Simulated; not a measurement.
# In4As4Ca2Pb, r2SCAN: a self-consistent calculation at fixed positions

Program: an electronic-structure code (development build), plane waves with its own PAW datasets. The cell is a crystal's, with a point defect. It was generated, and needn't be a real material.

## Input

Lengths are in Å, energies in eV and positions fractional. Keys for the starting density, mixing and convergence are left out.

```yaml
crystal:
  lattice:
    - [4.374721, -0.001326, -0.000518]
    - [-2.188509, 3.789426, 0.000111]
    - [-0.002213, -0.000731, 18.690113]
  atoms:
    - { symbol: In, position: [0.328218, 0.672741, 0.172927] }
    - { symbol: In, position: [0.664751, 0.337696, 0.67209] }
    - { symbol: In, position: [0.33035, 0.653173, 0.330459] }
    - { symbol: In, position: [0.682416, 0.320981, 0.829332] }
    - { symbol: As, position: [0.33155, 0.672921, 0.605535] }
    - { symbol: As, position: [0.64164, 0.324207, 0.104261] }
    - { symbol: As, position: [0.332266, 0.661553, 0.892213] }
    - { symbol: As, position: [0.67306, 0.340397, 0.393798] }
    - { symbol: Ca, position: [0.008439, 0.002389, 0.001869] }
    - { symbol: Ca, position: [0.994552, 0.995902, 0.498063] }
    - { symbol: Pb, position: [0.324455, 0.582247, 0.765445] }
kpoints:
  mp_grid: { grid: [5, 5, 1], shift: [0.0, 0.0, 0.5] }
magnetization:
  spin_polarized: false
scf:
  occupations: { method: fermi_dirac }
  lower_state_search: "off"
hamiltonian:
  pseudopotentials: { kind: paw }
  xc: r2scan
basis:
  ecutwfc: 500
```

## Result

- Free energy: -57472.4087 eV per cell, -5224.7644 eV per atom (its zero depends on the PAW datasets)
- Energy extrapolated to zero smearing: -57472.3585 eV per cell
- Valence electrons: 146
- k-points at the start of the run: 13
- Spin: not polarised

Electrons near each atom are the smooth valence density's integral over a sphere (radii in Å: In 1.40, As 1.40, Ca 1.40, Pb 1.40). The spheres may overlap, only waves up to 11 Å⁻¹ are summed, and the values aren't ionic charges.

| Atom | Electrons |
|---|---|
| In 1 | 11.31 |
| In 2 | 11.43 |
| In 3 | 11.34 |
| In 4 | 11.65 |
| As 5 | 14.07 |
| As 6 | 14.05 |
| As 7 | 14.30 |
| As 8 | 14.07 |
| Ca 9 | 8.31 |
| Ca 10 | 8.31 |
| Pb 11 | 12.46 |

Long-wave Fourier components of the smooth valence density, as its integral over the cell times exp(-iG·r), in electrons:

| h k l | d, Å | Re | Im |
|---|---|---|---|
| 0 0 1 | 18.690 | 1.17 | 13.6 |
| 0 0 2 | 9.345 | -7.48 | 3.06 |
| 0 0 3 | 6.230 | -3.44 | -12.3 |
| 0 0 4 | 4.673 | -35.9 | -4.66 |
| 1 -1 0 | 3.790 | -28.7 | 8.91 |
| 0 1 0 | 3.789 | -35.7 | 4.10 |
| 1 0 0 | 3.788 | -32.0 | -9.09 |
| 0 0 5 | 3.738 | 4.67 | 6.33 |
| 1 -1 -1 | 3.714 | 7.59 | 2.59 |
| 1 -1 1 | 3.714 | -7.28 | -1.90 |
| 0 1 -1 | 3.713 | 2.40 | 6.42 |
| 0 1 1 | 3.713 | -1.61 | -8.37 |
| 1 0 -1 | 3.712 | -6.01 | 1.49 |
| 1 0 1 | 3.712 | 3.21 | -4.97 |

This state isn't known to be the ground state.
